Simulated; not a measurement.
# I2O4Cs2Pd, r2SCAN: a self-consistent calculation at fixed positions

Program: an electronic-structure code (development build), plane waves with its own PAW datasets. The cell is a known structure type with other elements put in, at an estimated volume. It was generated, and needn't be a real material.

## Input

Lengths are in Å, energies in eV and positions fractional. Keys for the starting density, mixing and convergence are left out.

```yaml
crystal:
  lattice:
    - [-3.723401, 3.723401, 4.109384]
    - [3.723401, -3.723401, 4.109384]
    - [3.723401, 3.723401, -4.109384]
  atoms:
    - { symbol: I, position: [0.34743, 0.34743, 0.0] }
    - { symbol: I, position: [0.65257, 0.65257, 0.0] }
    - { symbol: O, position: [0.1997, 0.1997, 0.3994] }
    - { symbol: O, position: [0.1997, 0.8003, 0.0] }
    - { symbol: O, position: [0.8003, 0.8003, 0.6006] }
    - { symbol: O, position: [0.8003, 0.1997, 0.0] }
    - { symbol: Cs, position: [0.75, 0.25, 0.5] }
    - { symbol: Cs, position: [0.25, 0.75, 0.5] }
    - { symbol: Pd, position: [0.0, 0.0, 0.0] }
kpoints:
  mp_grid: { grid: [3, 3, 4], shift: [0.5, 0.5, 0.5] }
magnetization:
  spin_polarized: false
scf:
  occupations: { method: cold, width: 0.0758 }
  lower_state_search: "off"
hamiltonian:
  pseudopotentials: { kind: paw }
  xc: r2scan
basis:
  ecutwfc: 500
```

## Result

- Free energy: -35678.4468 eV per cell, -3964.2719 eV per atom (its zero depends on the PAW datasets)
- Energy extrapolated to zero smearing: -35678.4451 eV per cell
- Valence electrons: 94
- k-points at the start of the run: 12
- Spin: not polarised

Electrons near each atom are the smooth valence density's integral over a sphere (radii in Å: I 1.40, O 0.95, Cs 1.40, Pd 1.40). The spheres may overlap, only waves up to 11 Å⁻¹ are summed, and the values aren't ionic charges.

| Atom | Electrons |
|---|---|
| I 1 | 15.12 |
| I 2 | 15.12 |
| O 3 | 5.37 |
| O 4 | 5.37 |
| O 5 | 5.37 |
| O 6 | 5.37 |
| Cs 7 | 6.68 |
| Cs 8 | 6.68 |
| Pd 9 | 17.18 |

Long-wave Fourier components of the smooth valence density, as its integral over the cell times exp(-iG·r), in electrons:

| h k l | d, Å | Re | Im |
|---|---|---|---|
| 0 1 0 | 5.519 | 6.08 | 0.00 |
| 0 1 -1 | 5.519 | 6.08 | 0.00 |
| 1 0 0 | 5.519 | 6.08 | 0.00 |
| 1 0 -1 | 5.519 | 6.08 | 0.00 |
| 0 0 1 | 5.266 | 33.1 | 0.00 |
| 1 -1 0 | 5.266 | 33.2 | 0.00 |
| 1 1 -1 | 4.109 | 16.5 | 0.00 |
| 1 -1 1 | 3.723 | 29.0 | 0.00 |
| 1 -1 -1 | 3.723 | 29.0 | 0.00 |
| 0 2 -1 | 3.240 | 13.4 | 0.00 |
| 1 1 0 | 3.240 | 13.4 | 0.00 |
| 1 1 -2 | 3.240 | 13.4 | 0.00 |
| 2 0 -1 | 3.240 | 13.4 | 0.00 |
| 0 1 1 | 3.087 | -4.67 | 0.00 |

This state isn't known to be the ground state.
